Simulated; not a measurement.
# Hf6Ga6, PBE: a self-consistent calculation at fixed positions

Program: an electronic-structure code (development build), plane waves with its own PAW datasets. The cell is a slab in vacuum. It was generated, and needn't be a real material.

## Input

Lengths are in Å, energies in eV and positions fractional. Keys for the starting density, mixing and convergence are left out.

```yaml
crystal:
  lattice:
    - [3.298375, 0.0, 0.0]
    - [-0.158579, -3.230675, 0.0]
    - [0.0, 0.0, 29.174459]
  atoms:
    - { symbol: Hf, position: [0.449611, 0.501651, 0.029561] }
    - { symbol: Hf, position: [0.431627, 0.537264, 0.127309] }
    - { symbol: Hf, position: [0.413907, 0.543779, 0.236127] }
    - { symbol: Hf, position: [0.396892, 0.581688, 0.337351] }
    - { symbol: Hf, position: [0.313503, 0.598281, 0.447056] }
    - { symbol: Hf, position: [0.303783, 0.617484, 0.548443] }
    - { symbol: Ga, position: [0.971406, 0.983617, 0.081488] }
    - { symbol: Ga, position: [0.93315, 0.04594, 0.186158] }
    - { symbol: Ga, position: [0.919964, 0.07809, 0.289655] }
    - { symbol: Ga, position: [0.876116, 0.099816, 0.393299] }
    - { symbol: Ga, position: [0.83269, 0.117656, 0.499584] }
    - { symbol: Ga, position: [0.801796, 0.107369, 0.603762] }
kpoints:
  mp_grid: { grid: [6, 6, 1], shift: [0.0, 0.5, 0.0] }
magnetization:
  spin_polarized: false
scf:
  occupations: { method: fermi_dirac }
  lower_state_search: "off"
hamiltonian:
  pseudopotentials: { kind: paw }
  xc: pbe
basis:
  ecutwfc: 420
```

## Result

- Free energy: -117025.4559 eV per cell, -9752.1213 eV per atom (its zero depends on the PAW datasets)
- Energy extrapolated to zero smearing: -117025.2844 eV per cell
- Valence electrons: 234
- k-points at the start of the run: 18
- Spin: not polarised

Electrons near each atom are the smooth valence density's integral over a sphere (radii in Å: Hf 1.40, Ga 1.40). The spheres may overlap, only waves up to 11 Å⁻¹ are summed, and the values aren't ionic charges.

| Atom | Electrons |
|---|---|
| Hf 1 | 24.01 |
| Hf 2 | 24.32 |
| Hf 3 | 24.27 |
| Hf 4 | 24.28 |
| Hf 5 | 24.23 |
| Hf 6 | 24.21 |
| Ga 7 | 12.66 |
| Ga 8 | 12.43 |
| Ga 9 | 12.58 |
| Ga 10 | 12.42 |
| Ga 11 | 12.58 |
| Ga 12 | 11.96 |

Long-wave Fourier components of the smooth valence density, as its integral over the cell times exp(-iG·r), in electrons:

| h k l | d, Å | Re | Im |
|---|---|---|---|
| 0 0 1 | 29.174 | -37.1 | -103 |
| 0 0 2 | 14.587 | 32.8 | -29.1 |
| 0 0 3 | 9.725 | -12.8 | -7.69 |
| 0 0 4 | 7.294 | 7.67 | -34.8 |
| 0 0 5 | 5.835 | 1.47 | -4.88 |
| 0 0 6 | 4.862 | -8.11 | -11.2 |
| 0 0 7 | 4.168 | 10.0 | -10.6 |
| 0 0 8 | 3.647 | -1.50 | 5.08 |
| 1 0 0 | 3.294 | -36.9 | -34.4 |
| 1 0 1 | 3.274 | -31.1 | 28.7 |
| 1 0 -1 | 3.274 | 5.42 | -13.0 |
| 0 0 9 | 3.242 | 34.7 | -23.1 |
| 0 1 0 | 3.231 | -48.9 | 17.2 |
| 1 0 2 | 3.213 | -2.27 | -6.53 |

This state isn't known to be the ground state.
